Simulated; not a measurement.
# Eu2Bi4P4, a composed functional +U: a self-consistent calculation at fixed positions

Program: an electronic-structure code (development build), plane waves with its own PAW datasets. The cell is a known structure type with other elements put in, then strained and with its atoms displaced. It was generated, and needn't be a real material.

## Input

Lengths are in Å, energies in eV and positions fractional. Keys for the starting density, mixing and convergence are left out.

```yaml
crystal:
  lattice:
    - [4.310885, -0.121385, 0.005472]
    - [-2.260565, 3.836485, 0.009869]
    - [0.023583, 0.062726, 18.906024]
  atoms:
    - { symbol: Eu, position: [0.982014, 0.981072, 0.00052] }
    - { symbol: Eu, position: [0.965006, 0.934742, 0.509919] }
    - { symbol: Bi, position: [0.641995, 0.341253, 0.159337] }
    - { symbol: Bi, position: [0.341349, 0.64273, 0.672839] }
    - { symbol: Bi, position: [0.666368, 0.343524, 0.327755] }
    - { symbol: Bi, position: [0.338532, 0.62563, 0.830592] }
    - { symbol: P, position: [0.306423, 0.665745, 0.100278] }
    - { symbol: P, position: [0.683925, 0.355449, 0.614191] }
    - { symbol: P, position: [0.314784, 0.636997, 0.393815] }
    - { symbol: P, position: [0.664825, 0.349009, 0.890705] }
kpoints:
  mp_grid: { grid: [5, 5, 1], shift: [0.0, 0.0, 0.5] }
magnetization:
  spin_polarized: false
scf:
  occupations: { method: fermi_dirac }
hamiltonian:
  pseudopotentials: { kind: paw }
  xc:
    exchange: { pbe: { weight: 1.0, kappa: 0.583, mu: 0.2219 } }
    correlation: lyp
  hubbard:
    projectors: all-electron-ortho-atomic
    sites: [{ species: Eu, l: f, u_eff: 3.22 }]
basis:
  ecutwfc: 420
```

## Result

- Free energy: -70007.4964 eV per cell, -7000.7496 eV per atom (its zero depends on the PAW datasets)
- Energy extrapolated to zero smearing: -70007.2759 eV per cell
- Valence electrons: 114
- k-points at the start of the run: 13
- Spin: not polarised

Electrons near each atom are the smooth valence density's integral over a sphere (radii in Å: Eu 1.40, Bi 1.40, P 1.39). The spheres may overlap, only waves up to 11 Å⁻¹ are summed, and the values aren't ionic charges.

| Atom | Electrons |
|---|---|
| Eu 1 | 14.68 |
| Eu 2 | 14.67 |
| Bi 3 | 12.83 |
| Bi 4 | 12.87 |
| Bi 5 | 12.79 |
| Bi 6 | 12.87 |
| P 7 | 4.47 |
| P 8 | 4.48 |
| P 9 | 4.36 |
| P 10 | 4.46 |

Eigenvalues of the Hubbard occupation matrices (for one spin):

- Eu 1 4f: 0.00 0.00 0.01 0.34 0.99 1.00 1.00
- Eu 2 4f: 0.00 0.00 0.01 0.35 0.99 1.00 1.00

Long-wave Fourier components of the smooth valence density, as its integral over the cell times exp(-iG·r), in electrons:

| h k l | d, Å | Re | Im |
|---|---|---|---|
| 0 0 1 | 18.906 | 1.55 | 1.90 |
| 0 0 2 | 9.453 | 6.59 | -2.79 |
| 0 0 3 | 6.302 | 0.99 | -0.55 |
| 0 0 4 | 4.726 | -7.13 | -4.93 |
| 1 -1 0 | 3.833 | 4.70 | -1.90 |
| 0 0 5 | 3.781 | -3.89 | 3.37 |
| 0 1 0 | 3.771 | -8.05 | 4.27 |
| 1 -1 -1 | 3.757 | 26.4 | -1.38 |
| 1 -1 1 | 3.756 | -25.2 | 3.66 |
| 0 1 1 | 3.703 | -20.9 | -5.47 |
| 0 1 -1 | 3.694 | 21.7 | -2.05 |
| 1 0 0 | 3.652 | -3.11 | 3.09 |
| 1 0 1 | 3.590 | 20.3 | -0.86 |
| 1 0 -1 | 3.582 | -22.1 | -1.95 |

This state isn't known to be the ground state.
